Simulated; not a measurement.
# AgTb, a composed functional: a self-consistent calculation at fixed positions

Program: an electronic-structure code (development build), plane waves with its own PAW datasets. The cell is a slab in vacuum. It was generated, and needn't be a real material.

## Input

Lengths are in Å, energies in eV and positions fractional. Keys for the starting density, mixing and convergence are left out.

```yaml
crystal:
  lattice:
    - [5.150504, 0.0, 0.0]
    - [-0.032052, -3.588157, 0.0]
    - [0.0, 0.0, 17.0766733]
  atoms:
    - { symbol: Ag, position: [0.774761, 0.979469, 0.50224497] }
    - { symbol: Tb, position: [0.255612, 0.494162, 0.49775503] }
kpoints:
  mp_grid: { grid: [4, 5, 1], shift: [0.0, 0.0, 0.0] }
magnetization:
  spin_polarized: false
scf:
  occupations: { method: fermi_dirac }
  lower_state_search: "off"
hamiltonian:
  pseudopotentials: { kind: paw }
  xc:
    exchange: { pbe: { weight: 1.0, kappa: 0.986, mu: 0.1018 } }
    correlation: lda
efield:
  axis: 3
  dipole_correction: true
  amplitude: 0.072
basis:
  ecutwfc: 420
```

## Result

- Free energy: -17415.8901 eV per cell, -8707.9451 eV per atom (its zero depends on the PAW datasets)
- Energy extrapolated to zero smearing: -17415.4361 eV per cell
- Valence electrons: 38
- k-points at the start of the run: 11
- Spin: not polarised

Electrons near each atom are the smooth valence density's integral over a sphere (radii in Å: Ag 1.40, Tb 1.40). The spheres may overlap, only waves up to 11 Å⁻¹ are summed, and the values aren't ionic charges.

| Atom | Electrons |
|---|---|
| Ag 1 | 18.03 |
| Tb 2 | 16.84 |

Long-wave Fourier components of the smooth valence density, as the integral over the cell of the density times exp(-iG·r), in electrons:

| h k l | d, Å | Re | Im |
|---|---|---|---|
| 0 0 1 | 17.077 | -37.4 | 0.00 |
| 0 0 2 | 8.538 | 35.6 | 0.00 |
| 0 0 3 | 5.692 | -33.0 | 0.02 |
| 1 0 0 | 5.150 | 2.02 | 0.91 |
| 1 0 1 | 4.931 | -2.43 | -0.84 |
| 1 0 -1 | 4.931 | -1.55 | -0.93 |
| 1 0 2 | 4.410 | 2.76 | 0.72 |
| 1 0 -2 | 4.410 | 1.07 | 0.89 |
| 0 0 4 | 4.269 | 30.0 | -0.03 |
| 1 0 3 | 3.819 | -2.98 | -0.59 |
| 1 0 -3 | 3.819 | -0.60 | -0.82 |
| 0 1 0 | 3.588 | 1.11 | 1.35 |
| 0 1 1 | 3.511 | -1.11 | -0.97 |
| 0 1 -1 | 3.511 | -1.04 | -1.71 |

This state isn't known to be the ground state. Spin polarisation was switched off, and a magnetic state may lie much lower.
